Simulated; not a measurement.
# Co2As4, PBE: a self-consistent calculation at fixed positions

Program: an electronic-structure code (development build), plane waves with its own PAW datasets. The cell is a known structure type with other elements put in, then strained and with its atoms displaced. It was generated, and needn't be a real material.

## Input

Lengths are in Å, energies in eV and positions fractional. Keys for the starting density, mixing and convergence are left out.

```yaml
crystal:
  lattice:
    - [5.193162, -0.059244, 0.184921]
    - [-0.067668, 6.17136, -0.095919]
    - [0.10242, -0.046512, 2.973533]
  atoms:
    - { symbol: Co, position: [0.992227, 0.03706, 0.054963] }
    - { symbol: Co, position: [0.522489, 0.516696, 0.462477] }
    - { symbol: As, position: [0.177839, 0.358654, 0.047512] }
    - { symbol: As, position: [0.848981, 0.648376, 0.07111] }
    - { symbol: As, position: [0.657735, 0.121936, 0.441137] }
    - { symbol: As, position: [0.328347, 0.879328, 0.485386] }
kpoints:
  mp_grid: { grid: [4, 3, 6], shift: [0.5, 0.0, 0.0] }
magnetization:
  spin_polarized: false
scf:
  occupations: { method: methfessel_paxton, width: 0.0434 }
  lower_state_search: "off"
hamiltonian:
  pseudopotentials: { kind: paw }
  xc: pbe
basis:
  ecutwfc: 420
```

## Result

- Free energy: -29676.7837 eV per cell, -4946.1306 eV per atom (its zero depends on the PAW datasets)
- Energy extrapolated to zero smearing: -29676.7836 eV per cell
- Valence electrons: 94
- k-points at the start of the run: 36
- Spin: not polarised

Electrons near each atom are the smooth valence density's integral over a sphere (radii in Å: Co 1.39, As 1.40). The spheres may overlap, only waves up to 11 Å⁻¹ are summed, and the values aren't ionic charges.

| Atom | Electrons |
|---|---|
| Co 1 | 17.30 |
| Co 2 | 16.96 |
| As 3 | 14.25 |
| As 4 | 14.25 |
| As 5 | 14.49 |
| As 6 | 14.25 |

Long-wave Fourier components of the smooth valence density, as its integral over the cell times exp(-iG·r), in electrons:

| h k l | d, Å | Re | Im |
|---|---|---|---|
| 0 1 0 | 6.168 | 2.59 | -1.71 |
| 1 0 0 | 5.183 | 0.14 | 1.24 |
| 1 -1 0 | 4.009 | 13.9 | 1.86 |
| 1 1 0 | 3.928 | 9.98 | -3.42 |
| 0 2 0 | 3.084 | 19.9 | -8.26 |
| 0 0 1 | 2.967 | -1.08 | -19.0 |
| 0 1 -1 | 2.706 | 0.05 | -4.25 |
| 1 -2 0 | 2.675 | -35.4 | 4.93 |
| 1 0 1 | 2.656 | 43.6 | -3.88 |
| 0 1 1 | 2.643 | -2.44 | -4.34 |
| 1 2 0 | 2.627 | 27.7 | -1.84 |
| 2 0 0 | 2.591 | 5.61 | -1.42 |
| 1 0 -1 | 2.501 | 35.2 | 1.15 |
| 1 -1 1 | 2.473 | 21.4 | -0.40 |

This state isn't known to be the ground state.
